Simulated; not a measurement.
# Au, PBE: a self-consistent calculation at fixed positions

Program: an electronic-structure code (development build), plane waves with its own PAW datasets. The system is an isolated atom, molecule or cluster in a periodic box.

## Input

Lengths are in Å, energies in eV and positions fractional. Keys for the starting density, mixing and convergence are left out.

```yaml
crystal:
  lattice:
    - [5.702416, 0.0, 0.0]
    - [0.0, 5.847629, 0.0]
    - [0.0, 0.0, 9.73846]
  atoms:
    - { symbol: Au, position: [0.470976, 0.87607, 0.75132] }
kpoints:
  mp_grid: { grid: [1, 1, 1], shift: [0.0, 0.0, 0.0] }
magnetization:
  spin_polarized: false
scf:
  occupations: { method: fermi_dirac }
  lower_state_search: "off"
hamiltonian:
  pseudopotentials: { kind: paw }
  xc: pbe
basis:
  ecutwfc: 420
```

## Result

- Free energy: -13146.4380 eV per cell, -13146.4380 eV per atom (its zero depends on the PAW datasets)
- Energy extrapolated to zero smearing: -13146.3685 eV per cell
- Valence electrons: 19
- k-points at the start of the run: 1
- Spin: not polarised

Electrons near each atom are the smooth valence density's integral over a sphere (radii in Å: Au 1.40). The spheres may overlap, only waves up to 11 Å⁻¹ are summed, and the values aren't ionic charges.

| Atom | Electrons |
|---|---|
| Au 1 | 17.53 |

Long-wave Fourier components of the smooth valence density, as its integral over the cell times exp(-iG·r), in electrons:

| h k l | d, Å | Re | Im |
|---|---|---|---|
| 0 0 1 | 9.739 | 0.15 | 18.1 |
| 0 1 0 | 5.848 | 11.8 | 11.6 |
| 1 0 0 | 5.702 | -16.1 | -2.97 |
| 0 1 1 | 5.013 | -11.0 | 11.3 |
| 0 1 -1 | 5.013 | 11.2 | -11.1 |
| 1 0 1 | 4.921 | 2.71 | -15.4 |
| 1 0 -1 | 4.921 | -2.97 | 15.4 |
| 0 0 2 | 4.869 | -15.6 | 0.26 |
| 1 1 0 | 4.083 | -8.27 | -11.8 |
| 1 -1 0 | 4.083 | -12.0 | 8.11 |
| 1 1 1 | 3.765 | 11.3 | -8.02 |
| 1 1 -1 | 3.765 | -11.4 | 7.83 |
| 1 -1 1 | 3.765 | -7.86 | -11.4 |
| 1 -1 -1 | 3.765 | 7.67 | 11.5 |

This state isn't known to be the ground state.
